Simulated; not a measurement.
# Tl3SbS3, HSE06: a self-consistent calculation at fixed positions

Program: an electronic-structure code (development build), plane waves with its own PAW datasets. The cell is a known structure type with other elements put in, at an estimated volume. It was generated, and needn't be a real material.

## Input

Lengths are in Å, energies in eV and positions fractional. Keys for the starting density, mixing and convergence are left out.

```yaml
crystal:
  lattice:
    - [6.114845, 0.0, 0.0]
    - [-1.672137, 5.881771, 0.0]
    - [-1.672137, -2.213772, 5.449265]
  atoms:
    - { symbol: Tl, position: [0.9957, 0.9957, 0.6088] }
    - { symbol: Tl, position: [0.6088, 0.9957, 0.9957] }
    - { symbol: Tl, position: [0.9957, 0.6088, 0.9957] }
    - { symbol: Sb, position: [0.4458, 0.4458, 0.4458] }
    - { symbol: S, position: [0.431, 0.431, 0.067] }
    - { symbol: S, position: [0.067, 0.431, 0.431] }
    - { symbol: S, position: [0.431, 0.067, 0.431] }
kpoints:
  mp_grid: { grid: [2, 2, 2], shift: [0, 0, 0] }
magnetization:
  spin_polarized: false
scf:
  occupations: { method: fermi_dirac, width: 0.0116 }
hamiltonian:
  pseudopotentials: { kind: paw }
  xc: hse06
basis:
  ecutwfc: 420
```

## Result

The hybrid ran on the mesh above. Its free energy and density were then corrected to a 4×4×4 mesh, by adding the change that a PBE run showed between the two meshes.

- Free energy: -43541.1706 eV per cell, -6220.1672 eV per atom (its zero depends on the PAW datasets)
- Valence electrons: 72
- k-points at the start of the run: 4
- Spin: not polarised

Electrons near each atom are the smooth valence density's integral over a sphere (radii in Å: Tl 1.40, Sb 1.40, S 1.32). The spheres may overlap, only waves up to 11 Å⁻¹ are summed, and the values aren't ionic charges.

| Atom | Electrons |
|---|---|
| Tl 1 | 11.15 |
| Tl 2 | 11.15 |
| Tl 3 | 11.15 |
| Sb 4 | 13.46 |
| S 5 | 5.40 |
| S 6 | 5.40 |
| S 7 | 5.40 |

Long-wave Fourier components of the smooth valence density, as its integral over the cell times exp(-iG·r), in electrons:

| h k l | d, Å | Re | Im |
|---|---|---|---|
| 0 1 0 | 5.449 | -3.25 | -2.88 |
| 0 0 1 | 5.449 | -3.25 | -2.88 |
| 1 0 0 | 5.449 | -3.25 | -2.88 |
| 1 0 -1 | 4.879 | 5.34 | 0.00 |
| 1 -1 0 | 4.879 | 5.34 | 0.00 |
| 0 1 -1 | 4.879 | 5.34 | 0.00 |
| 1 1 -1 | 3.635 | -21.1 | 2.05 |
| 1 -1 1 | 3.635 | -21.1 | 2.05 |
| 1 -1 -1 | 3.635 | -21.1 | -2.05 |
| 0 1 1 | 3.284 | -1.36 | 17.7 |
| 1 1 0 | 3.284 | -1.36 | 17.7 |
| 1 0 1 | 3.284 | -1.36 | 17.7 |
| 0 1 -2 | 2.915 | -7.56 | 9.93 |
| 0 2 -1 | 2.915 | -7.56 | -9.93 |

This state isn't known to be the ground state.
